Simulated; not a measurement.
# CrF6, PBE: a self-consistent calculation at fixed positions

Program: an electronic-structure code (development build), plane waves with its own PAW datasets. The system is an isolated atom, molecule or cluster in a periodic box.

## Input

Lengths are in Å, energies in eV and positions fractional. Keys for the starting density, mixing and convergence are left out.

```yaml
crystal:
  lattice:
    - [15.427256, 0.0, 0.0]
    - [0.0, 15.427256, 0.0]
    - [0.0, 0.0, 15.427256]
  atoms:
    - { symbol: Cr, position: [0.5, 0.5, 0.5] }
    - { symbol: F, position: [0.618708396, 0.5, 0.5] }
    - { symbol: F, position: [0.5, 0.618708396, 0.5] }
    - { symbol: F, position: [0.381291604, 0.5, 0.5] }
    - { symbol: F, position: [0.5, 0.381291604, 0.5] }
    - { symbol: F, position: [0.5, 0.5, 0.618708396] }
    - { symbol: F, position: [0.5, 0.5, 0.381291604] }
kpoints:
  mp_grid: { grid: [1, 1, 1], shift: [0.0, 0.0, 0.0] }
magnetization:
  spin_polarized: false
scf:
  occupations: { method: fermi_dirac }
  lower_state_search: "off"
hamiltonian:
  pseudopotentials: { kind: paw }
  xc: pbe
basis:
  ecutwfc: 420
```

## Result

- Free energy: -8225.0061 eV per cell, -1175.0009 eV per atom (its zero depends on the PAW datasets)
- Energy extrapolated to zero smearing: -8225.0051 eV per cell
- Valence electrons: 56
- k-points at the start of the run: 1
- Spin: not polarised

Electrons near each atom are the smooth valence density's integral over a sphere (radii in Å: Cr 1.40, F 0.96). The spheres may overlap, only waves up to 11 Å⁻¹ are summed, and the values aren't ionic charges.

| Atom | Electrons |
|---|---|
| Cr 1 | 15.06 |
| F 2 | 6.57 |
| F 3 | 6.57 |
| F 4 | 6.57 |
| F 5 | 6.57 |
| F 6 | 6.57 |
| F 7 | 6.57 |

Long-wave Fourier components of the smooth valence density, as its integral over the cell times exp(-iG·r), in electrons:

| h k l | d, Å | Re | Im |
|---|---|---|---|
| 0 0 1 | 15.427 | -51.5 | 0.00 |
| 0 1 0 | 15.427 | -51.5 | 0.00 |
| 1 0 0 | 15.427 | -51.5 | 0.00 |
| 0 1 1 | 10.909 | 47.2 | 0.00 |
| 0 1 -1 | 10.909 | 47.2 | 0.00 |
| 1 0 1 | 10.909 | 47.2 | 0.00 |
| 1 0 -1 | 10.909 | 47.2 | 0.00 |
| 1 1 0 | 10.909 | 47.2 | 0.00 |
| 1 -1 0 | 10.909 | 47.2 | 0.00 |
| 1 1 1 | 8.907 | -42.9 | 0.00 |
| 1 1 -1 | 8.907 | -42.9 | 0.00 |
| 1 -1 1 | 8.907 | -42.9 | 0.00 |
| 1 -1 -1 | 8.907 | -42.9 | 0.00 |
| 0 0 2 | 7.714 | 40.7 | 0.00 |

This state isn't known to be the ground state.
